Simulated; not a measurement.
# Rb2Pb2F6, BLYP: a self-consistent calculation at fixed positions

Program: an electronic-structure code (development build), plane waves with its own PAW datasets. The cell is a known structure type with other elements put in, then strained and with its atoms displaced. It was generated, and needn't be a real material.

## Input

Lengths are in Å, energies in eV and positions fractional. Keys for the starting density, mixing and convergence are left out.

```yaml
crystal:
  lattice:
    - [3.37616, 1.959761, 5.327449]
    - [-3.348572, 1.913535, 5.326876]
    - [-0.026239, -3.872629, 5.326914]
  atoms:
    - { symbol: Rb, position: [0.248847, 0.236363, 0.230293] }
    - { symbol: Rb, position: [0.730135, 0.750209, 0.747431] }
    - { symbol: Pb, position: [0.992026, 0.008433, 0.006055] }
    - { symbol: Pb, position: [0.490184, 0.503823, 0.486881] }
    - { symbol: F, position: [0.785859, 0.673155, 0.298396] }
    - { symbol: F, position: [0.283918, 0.789171, 0.690331] }
    - { symbol: F, position: [0.688805, 0.286855, 0.789696] }
    - { symbol: F, position: [0.799307, 0.174476, 0.273052] }
    - { symbol: F, position: [0.181367, 0.284921, 0.771124] }
    - { symbol: F, position: [0.29462, 0.787018, 0.1825] }
kpoints:
  mp_grid: { grid: [4, 4, 4], shift: [0.5, 0.5, 0.5] }
magnetization:
  spin_polarized: false
scf:
  occupations: { method: fermi_dirac }
  lower_state_search: "off"
hamiltonian:
  pseudopotentials: { kind: paw }
  xc: blyp
basis:
  ecutwfc: 420
```

## Result

- Free energy: -35301.9163 eV per cell, -3530.1916 eV per atom (its zero depends on the PAW datasets)
- Energy extrapolated to zero smearing: -35301.9163 eV per cell
- Valence electrons: 88
- k-points at the start of the run: 32
- Spin: not polarised

Electrons near each atom are the smooth valence density's integral over a sphere (radii in Å: Rb 1.40, Pb 1.40, F 0.96). The spheres may overlap, only waves up to 11 Å⁻¹ are summed, and the values aren't ionic charges.

| Atom | Electrons |
|---|---|
| Rb 1 | 7.43 |
| Rb 2 | 7.43 |
| Pb 3 | 12.02 |
| Pb 4 | 11.88 |
| F 5 | 6.69 |
| F 6 | 6.67 |
| F 7 | 6.68 |
| F 8 | 6.73 |
| F 9 | 6.70 |
| F 10 | 6.70 |

Long-wave Fourier components of the smooth valence density, as the integral over the cell of the density times exp(-iG·r), in electrons:

| h k l | d, Å | Re | Im |
|---|---|---|---|
| 1 0 0 | 5.498 | -0.22 | -0.13 |
| 0 0 1 | 5.459 | 0.64 | -0.97 |
| 0 1 0 | 5.440 | 0.71 | -0.33 |
| 1 1 1 | 5.327 | 1.18 | -1.75 |
| 0 1 1 | 4.722 | 20.4 | -7.43 |
| 1 1 0 | 4.699 | 19.9 | -7.94 |
| 1 0 1 | 4.686 | 19.4 | -5.03 |
| 1 0 -1 | 3.376 | 13.8 | 0.82 |
| 1 -1 0 | 3.362 | 14.5 | 2.30 |
| 0 1 -1 | 3.336 | 15.0 | -1.39 |
| 2 1 1 | 3.300 | 14.7 | -0.21 |
| 1 1 2 | 3.292 | 14.0 | 0.27 |
| 1 2 1 | 3.287 | 14.6 | -3.94 |
| 1 -1 -1 | 2.879 | -0.88 | 1.51 |

This state isn't known to be the ground state.
